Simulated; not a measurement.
# Pb3Pt4, a composed functional: a self-consistent calculation at fixed positions

Program: an electronic-structure code (development build), plane waves with its own PAW datasets. The cell is a crystal's, with a point defect. It was generated, and needn't be a real material.

## Input

Lengths are in Å, energies in eV and positions fractional. Keys for the starting density, mixing and convergence are left out.

```yaml
crystal:
  lattice:
    - [4.400429, 0.099933, -5.5964]
    - [-2.148576, 3.777687, -0.027185]
    - [4.366293, -0.000388, 5.569816]
  atoms:
    - { symbol: Pb, position: [0.995308, 0.9963, 0.988318] }
    - { symbol: Pb, position: [0.263008, 0.987396, 0.760368] }
    - { symbol: Pb, position: [0.730587, 0.99512, 0.247194] }
    - { symbol: Pt, position: [0.049931, 0.715771, 0.298378] }
    - { symbol: Pt, position: [0.552116, 0.677502, 0.780024] }
    - { symbol: Pt, position: [0.497753, 0.360152, 0.189578] }
    - { symbol: Pt, position: [0.945399, 0.33358, 0.706474] }
kpoints:
  mp_grid: { grid: [3, 5, 3], shift: [0.0, 0.0, 0.0] }
magnetization:
  spin_polarized: false
scf:
  occupations: { method: tetrahedron }
  lower_state_search: "off"
hamiltonian:
  pseudopotentials: { kind: paw }
  xc: { exchange: { rpw86: 0.42, slater: 0.58 }, correlation: lyp }
basis:
  ecutwfc: 420
```

## Result

- Free energy: -84385.9520 eV per cell, -12055.1360 eV per atom (its zero depends on the PAW datasets)
- Valence electrons: 114
- k-points at the start of the run: 23
- Spin: not polarised

Electrons near each atom are the smooth valence density's integral over a sphere (radii in Å: Pb 1.40, Pt 1.40). The spheres may overlap, only waves up to 11 Å⁻¹ are summed, and the values aren't ionic charges.

| Atom | Electrons |
|---|---|
| Pb 1 | 12.14 |
| Pb 2 | 12.09 |
| Pb 3 | 12.14 |
| Pt 4 | 16.74 |
| Pt 5 | 16.73 |
| Pt 6 | 16.86 |
| Pt 7 | 16.79 |

Long-wave Fourier components of the smooth valence density, as its integral over the cell times exp(-iG·r), in electrons:

| h k l | d, Å | Re | Im |
|---|---|---|---|
| 1 0 0 | 6.363 | 8.52 | 5.66 |
| 0 0 1 | 6.280 | 12.5 | 1.84 |
| 1 0 -1 | 5.582 | -13.4 | -0.55 |
| 0 1 -1 | 4.066 | 6.88 | -1.17 |
| 1 -1 0 | 4.033 | 8.26 | -3.51 |
| 1 0 1 | 3.834 | 0.75 | 1.61 |
| 0 1 0 | 3.801 | 4.07 | 4.31 |
| 1 -1 1 | 3.760 | -0.54 | -3.31 |
| 2 0 -1 | 3.367 | 18.3 | 0.92 |
| 1 0 -2 | 3.330 | 5.96 | -9.41 |
| 2 0 0 | 3.182 | 31.1 | -6.33 |
| 1 1 -1 | 3.168 | -45.4 | 7.41 |
| 0 0 2 | 3.140 | -45.4 | -1.11 |
| 0 1 -2 | 3.124 | 30.0 | -11.1 |

This state isn't known to be the ground state.
